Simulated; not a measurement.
# Bi2O2Fe2, a composed functional: a self-consistent calculation at fixed positions

Program: an electronic-structure code (development build), plane waves with its own PAW datasets. The cell is a known structure type with other elements put in, at an estimated volume. It was generated, and needn't be a real material.

## Input

Lengths are in Å, energies in eV and positions fractional. Keys for the starting density, mixing and convergence are left out.

```yaml
crystal:
  lattice:
    - [3.58752898, 0.0, 0.0]
    - [0.0, 3.58752898, 0.0]
    - [0.0, 0.0, 6.78741736]
  atoms:
    - { symbol: Bi, position: [0.25, 0.25, 0.1714] }
    - { symbol: Bi, position: [0.75, 0.75, 0.8286] }
    - { symbol: O, position: [0.25, 0.75, 0.0] }
    - { symbol: O, position: [0.75, 0.25, 0.0] }
    - { symbol: Fe, position: [0.25, 0.25, 0.6459], spin: 4.0 }
    - { symbol: Fe, position: [0.75, 0.75, 0.3541], spin: 4.0 }
kpoints:
  mp_grid: { grid: [3, 3, 2], shift: [0, 0, 0] }
magnetization:
  spin_polarized: true
scf:
  occupations: { method: fermi_dirac }
hamiltonian:
  pseudopotentials: { kind: paw }
  xc:
    exchange: pbe
    correlation: pbe
    exx: { coeff: 0.436, omega: 0.312 }
basis:
  ecutwfc: 420
```

## Result

The hybrid ran on the mesh above. Its free energy and density were then corrected to a 5×5×3 mesh, by adding the change that a PBE run showed between the two meshes.

- Free energy: -34888.7798 eV per cell, -5814.7966 eV per atom (its zero depends on the PAW datasets)
- Valence electrons: 74
- Spin: collinear
- Total spin moment of the cell: about 6.2 μB

Electrons near each atom are the smooth valence density's integral over a sphere (radii in Å: Bi 1.40, O 0.95, Fe 1.40). The spheres may overlap, only waves up to 11 Å⁻¹ are summed, and the values aren't ionic charges. The spin moments are the program's own, from other spheres that don't overlap.

| Atom | Electrons | Spin moment, μB |
|---|---|---|
| Bi 1 | 13.14 | 0.01 |
| Bi 2 | 13.14 | 0.01 |
| O 3 | 5.93 | 0.02 |
| O 4 | 5.93 | 0.02 |
| Fe 5 | 15.26 | 3.08 |
| Fe 6 | 15.26 | 3.08 |

Long-wave Fourier components of the smooth valence density, as its integral over the cell times exp(-iG·r), in electrons:

| h k l | d, Å | Re | Im |
|---|---|---|---|
| 0 0 1 | 6.787 | 5.42 | 0.00 |
| 0 0 2 | 3.394 | -6.75 | 0.00 |
| 0 1 1 | 3.172 | 4.02 | 0.00 |
| 0 1 -1 | 3.172 | -4.00 | 0.00 |
| 1 0 1 | 3.172 | 4.04 | 0.00 |
| 1 0 -1 | 3.172 | -4.04 | 0.00 |
| 1 1 0 | 2.537 | -25.4 | 0.00 |
| 1 -1 0 | 2.537 | 25.4 | 0.00 |
| 0 1 2 | 2.465 | -29.8 | 0.00 |
| 0 1 -2 | 2.465 | 29.9 | 0.00 |
| 1 0 2 | 2.465 | -29.9 | 0.00 |
| 1 0 -2 | 2.465 | 29.9 | 0.00 |
| 1 1 1 | 2.376 | 13.9 | 0.00 |
| 1 1 -1 | 2.376 | 13.9 | 0.00 |

This state isn't known to be the ground state.
